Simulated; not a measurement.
# LuRh2As2, PBE: a self-consistent calculation at fixed positions

Program: an electronic-structure code (development build), plane waves with its own PAW datasets. The cell is a known structure type with other elements put in, at an estimated volume. It was generated, and needn't be a real material.

## Input

Lengths are in Å, energies in eV and positions fractional. Keys for the starting density, mixing and convergence are left out.

```yaml
crystal:
  lattice:
    - [0.0, 4.351609, 0.0]
    - [4.351609, 0.0, 0.0]
    - [2.175805, 2.175805, -4.956789]
  atoms:
    - { symbol: Lu, position: [0.0, 0.0, 0.0] }
    - { symbol: Rh, position: [0.75, 0.25, 0.5] }
    - { symbol: Rh, position: [0.25, 0.75, 0.5] }
    - { symbol: As, position: [0.278, 0.278, 0.444] }
    - { symbol: As, position: [0.722, 0.722, 0.556] }
kpoints:
  mp_grid: { grid: [5, 5, 4], shift: [0.0, 0.0, 0.5] }
magnetization:
  spin_polarized: false
scf:
  occupations: { method: fermi_dirac }
  lower_state_search: "off"
hamiltonian:
  pseudopotentials: { kind: paw }
  xc: pbe
basis:
  ecutwfc: 420
```

## Result

- Free energy: -37247.5500 eV per cell, -7449.5100 eV per atom (its zero depends on the PAW datasets)
- Energy extrapolated to zero smearing: -37247.4931 eV per cell
- Valence electrons: 89
- k-points at the start of the run: 30
- Spin: not polarised

Electrons near each atom are the smooth valence density's integral over a sphere (radii in Å: Lu 1.40, Rh 1.40, As 1.40). The spheres may overlap, only waves up to 11 Å⁻¹ are summed, and the values aren't ionic charges.

| Atom | Electrons |
|---|---|
| Lu 1 | 22.77 |
| Rh 2 | 17.25 |
| Rh 3 | 17.25 |
| As 4 | 15.35 |
| As 5 | 15.35 |

Long-wave Fourier components of the smooth valence density, as its integral over the cell times exp(-iG·r), in electrons:

| h k l | d, Å | Re | Im |
|---|---|---|---|
| 0 0 1 | 4.957 | -31.1 | 0.00 |
| 0 1 0 | 3.985 | 15.5 | 0.00 |
| 0 1 1 | 3.985 | 15.5 | 0.00 |
| 1 0 0 | 3.985 | 15.5 | 0.00 |
| 1 0 1 | 3.985 | 15.5 | 0.00 |
| 1 -1 0 | 3.077 | 15.8 | 0.00 |
| 1 1 1 | 3.077 | 15.8 | 0.00 |
| 0 1 -1 | 2.632 | 24.8 | 0.00 |
| 1 0 -1 | 2.632 | 24.8 | 0.00 |
| 0 1 2 | 2.632 | 24.8 | 0.00 |
| 1 0 2 | 2.632 | 24.8 | 0.00 |
| 1 -1 -1 | 2.614 | 17.6 | 0.00 |
| 1 1 0 | 2.614 | 17.6 | 0.00 |
| 1 1 2 | 2.614 | 17.6 | 0.00 |

This state isn't known to be the ground state.
